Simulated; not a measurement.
# Si2S2Hf2, revPBE: a self-consistent calculation at fixed positions

Program: an electronic-structure code (development build), plane waves with its own PAW datasets. The cell is strained, with displaced atoms. It was generated, and needn't be a real material.

## Input

Lengths are in Å, energies in eV and positions fractional. Keys for the starting density, mixing and convergence are left out.

```yaml
crystal:
  lattice:
    - [3.596057, -0.052553, 0.014476]
    - [-0.052553, 3.647407, -0.004792]
    - [0.032901, -0.010892, 8.159013]
  atoms:
    - { symbol: Si, position: [0.951327, 0.014419, 0.966783] }
    - { symbol: Si, position: [0.532426, 0.427238, 0.029168] }
    - { symbol: S, position: [0.918373, 0.494344, 0.599461] }
    - { symbol: S, position: [0.530745, 0.989488, 0.388191] }
    - { symbol: Hf, position: [0.003062, 0.52285, 0.266423] }
    - { symbol: Hf, position: [0.469163, 0.97774, 0.726306] }
kpoints:
  mp_grid: { grid: [5, 5, 3], shift: [0.0, 0.5, 0.0] }
magnetization:
  spin_polarized: false
scf:
  occupations: { method: fermi_dirac }
  lower_state_search: "off"
hamiltonian:
  pseudopotentials: { kind: paw }
  xc: revpbe
basis:
  ecutwfc: 420
```

## Result

- Free energy: -34550.5568 eV per cell, -5758.4261 eV per atom (its zero depends on the PAW datasets)
- Energy extrapolated to zero smearing: -34550.5341 eV per cell
- Valence electrons: 72
- k-points at the start of the run: 38
- Spin: not polarised

Electrons near each atom are the smooth valence density's integral over a sphere (radii in Å: Si 1.40, S 1.32, Hf 1.40). The spheres may overlap, only waves up to 11 Å⁻¹ are summed, and the values aren't ionic charges.

| Atom | Electrons |
|---|---|
| Si 1 | 3.63 |
| Si 2 | 3.62 |
| S 3 | 5.44 |
| S 4 | 5.44 |
| Hf 5 | 23.94 |
| Hf 6 | 23.92 |

Long-wave Fourier components of the smooth valence density, as the integral over the cell of the density times exp(-iG·r), in electrons:

| h k l | d, Å | Re | Im |
|---|---|---|---|
| 0 0 1 | 8.159 | -7.87 | -0.38 |
| 0 0 2 | 4.079 | -33.9 | -1.56 |
| 0 1 0 | 3.646 | 0.16 | 4.71 |
| 1 0 0 | 3.595 | -0.06 | -0.85 |
| 0 1 -1 | 3.332 | -0.75 | -34.6 |
| 0 1 1 | 3.326 | -0.35 | 31.6 |
| 1 0 1 | 3.299 | 3.48 | -32.5 |
| 1 0 -1 | 3.280 | -1.73 | 31.6 |
| 0 1 -2 | 2.722 | 0.21 | -1.76 |
| 0 0 3 | 2.720 | 14.8 | 1.07 |
| 0 1 2 | 2.715 | -0.03 | -7.93 |
| 1 0 2 | 2.708 | -0.69 | 8.61 |
| 1 0 -2 | 2.686 | -0.17 | -0.57 |
| 1 -1 0 | 2.598 | -33.7 | -3.33 |

This state isn't known to be the ground state.
